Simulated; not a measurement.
# LiBC4N4, PBE: a self-consistent calculation at fixed positions

Program: an electronic-structure code (development build), plane waves with its own PAW datasets. The cell is strained, with displaced atoms. It was generated, and needn't be a real material.

## Input

Lengths are in Å, energies in eV and positions fractional. Keys for the starting density, mixing and convergence are left out.

```yaml
crystal:
  lattice:
    - [5.483996, 0.002132, 0.021938]
    - [0.002132, 5.482878, 0.045557]
    - [0.021938, 0.045557, 5.508019]
  atoms:
    - { symbol: Li, position: [0.511472, 0.504644, 0.506555] }
    - { symbol: B, position: [0.989962, 0.00207, 0.006363] }
    - { symbol: C, position: [0.811467, 0.132539, 0.167977] }
    - { symbol: C, position: [0.168323, 0.161473, 0.846464] }
    - { symbol: C, position: [0.163351, 0.848401, 0.164636] }
    - { symbol: C, position: [0.834616, 0.836094, 0.853986] }
    - { symbol: "N", position: [0.718936, 0.270024, 0.290256] }
    - { symbol: "N", position: [0.283638, 0.283475, 0.706346] }
    - { symbol: "N", position: [0.289371, 0.732027, 0.275529] }
    - { symbol: "N", position: [0.716322, 0.694832, 0.714006] }
kpoints:
  mp_grid: { grid: [4, 4, 3], shift: [0.0, 0.5, 0.0] }
magnetization:
  spin_polarized: false
scf:
  occupations: { method: fermi_dirac, width: 0.0124 }
  lower_state_search: "off"
hamiltonian:
  pseudopotentials: { kind: paw }
  xc: pbe
basis:
  ecutwfc: 420
```

## Result

- Free energy: -2899.2113 eV per cell, -289.9211 eV per atom (its zero depends on the PAW datasets)
- Energy extrapolated to zero smearing: -2899.2113 eV per cell
- Valence electrons: 42
- k-points at the start of the run: 24
- Spin: not polarised

Electrons near each atom are the smooth valence density's integral over a sphere (radii in Å: Li 1.40, B 1.15, C 1.06, N 1.02). The spheres may overlap, only waves up to 11 Å⁻¹ are summed, and the values aren't ionic charges.

| Atom | Electrons |
|---|---|
| Li 1 | 3.24 |
| B 2 | 4.34 |
| C 3 | 4.92 |
| C 4 | 4.63 |
| C 5 | 4.96 |
| C 6 | 4.36 |
| N 7 | 5.34 |
| N 8 | 5.19 |
| N 9 | 5.38 |
| N 10 | 5.00 |

Long-wave Fourier components of the smooth valence density, as its integral over the cell times exp(-iG·r), in electrons:

| h k l | d, Å | Re | Im |
|---|---|---|---|
| 0 0 1 | 5.507 | 2.97 | -0.49 |
| 1 0 0 | 5.484 | 2.24 | 0.55 |
| 0 1 0 | 5.482 | 3.87 | 0.14 |
| 0 1 1 | 3.918 | 8.57 | -1.30 |
| 1 0 1 | 3.901 | 7.84 | -0.07 |
| 1 1 0 | 3.878 | 7.67 | -0.10 |
| 1 -1 0 | 3.876 | 7.55 | -0.48 |
| 1 0 -1 | 3.870 | 7.39 | -0.10 |
| 0 1 -1 | 3.854 | 7.68 | 2.75 |
| 1 1 1 | 3.197 | 1.57 | -18.1 |
| 1 -1 -1 | 3.179 | 0.37 | -18.6 |
| 1 -1 1 | 3.161 | 1.72 | 19.0 |
| 1 1 -1 | 3.145 | -0.10 | 19.3 |
| 0 0 2 | 2.754 | -11.3 | -0.46 |

This state isn't known to be the ground state.
